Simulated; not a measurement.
# ZnBr2, a composed functional: a self-consistent calculation at fixed positions

Program: an electronic-structure code (development build), plane waves with its own PAW datasets. The cell is a known structure type with other elements put in, at an estimated volume. It was generated, and needn't be a real material.

## Input

Lengths are in Å, energies in eV and positions fractional. Keys for the starting density, mixing and convergence are left out.

```yaml
crystal:
  lattice:
    - [4.014015, 0.0, 0.0]
    - [-2.007008, 3.476239, 0.0]
    - [-2.007008, 1.158746, 6.298271]
  atoms:
    - { symbol: Zn, position: [0.0, 0.0, 0.0] }
    - { symbol: Br, position: [0.25, 0.75, 0.75] }
    - { symbol: Br, position: [0.75, 0.25, 0.25] }
kpoints:
  mp_grid: { grid: [5, 5, 3], shift: [0.0, 0.0, 0.0] }
magnetization:
  spin_polarized: false
scf:
  occupations: { method: fermi_dirac }
  lower_state_search: "off"
hamiltonian:
  pseudopotentials: { kind: paw }
  xc:
    exchange: { pbe: { weight: 1.0, kappa: 1.093, mu: 0.2091 } }
    correlation: lyp
basis:
  ecutwfc: 420
```

## Result

- Free energy: -8880.7441 eV per cell, -2960.2480 eV per atom (its zero depends on the PAW datasets)
- Energy extrapolated to zero smearing: -8880.7441 eV per cell
- Valence electrons: 26
- k-points at the start of the run: 24
- Spin: not polarised

Electrons near each atom are the smooth valence density's integral over a sphere (radii in Å: Zn 1.40, Br 1.40). The spheres may overlap, only waves up to 11 Å⁻¹ are summed, and the values aren't ionic charges.

| Atom | Electrons |
|---|---|
| Zn 1 | 10.76 |
| Br 2 | 6.01 |
| Br 3 | 6.01 |

Long-wave Fourier components of the smooth valence density, as its integral over the cell times exp(-iG·r), in electrons:

| h k l | d, Å | Re | Im |
|---|---|---|---|
| 0 0 1 | 6.298 | 10.7 | 0.00 |
| 1 0 0 | 3.419 | 8.87 | 0.00 |
| 1 -1 -1 | 3.419 | 8.87 | 0.00 |
| 0 1 0 | 3.419 | 8.87 | 0.00 |
| 1 0 -1 | 3.262 | 2.11 | 0.00 |
| 0 1 1 | 3.262 | 2.11 | 0.00 |
| 1 -1 0 | 3.262 | 2.11 | 0.00 |
| 0 0 2 | 3.149 | 2.39 | 0.00 |
| 1 0 1 | 2.800 | 13.0 | 0.00 |
| 1 -1 -2 | 2.800 | 13.0 | 0.00 |
| 0 1 -1 | 2.800 | 13.0 | 0.00 |
| 0 1 2 | 2.558 | 7.55 | 0.00 |
| 1 0 -2 | 2.558 | 7.55 | 0.00 |
| 1 -1 1 | 2.558 | 7.55 | 0.00 |

This state isn't known to be the ground state.
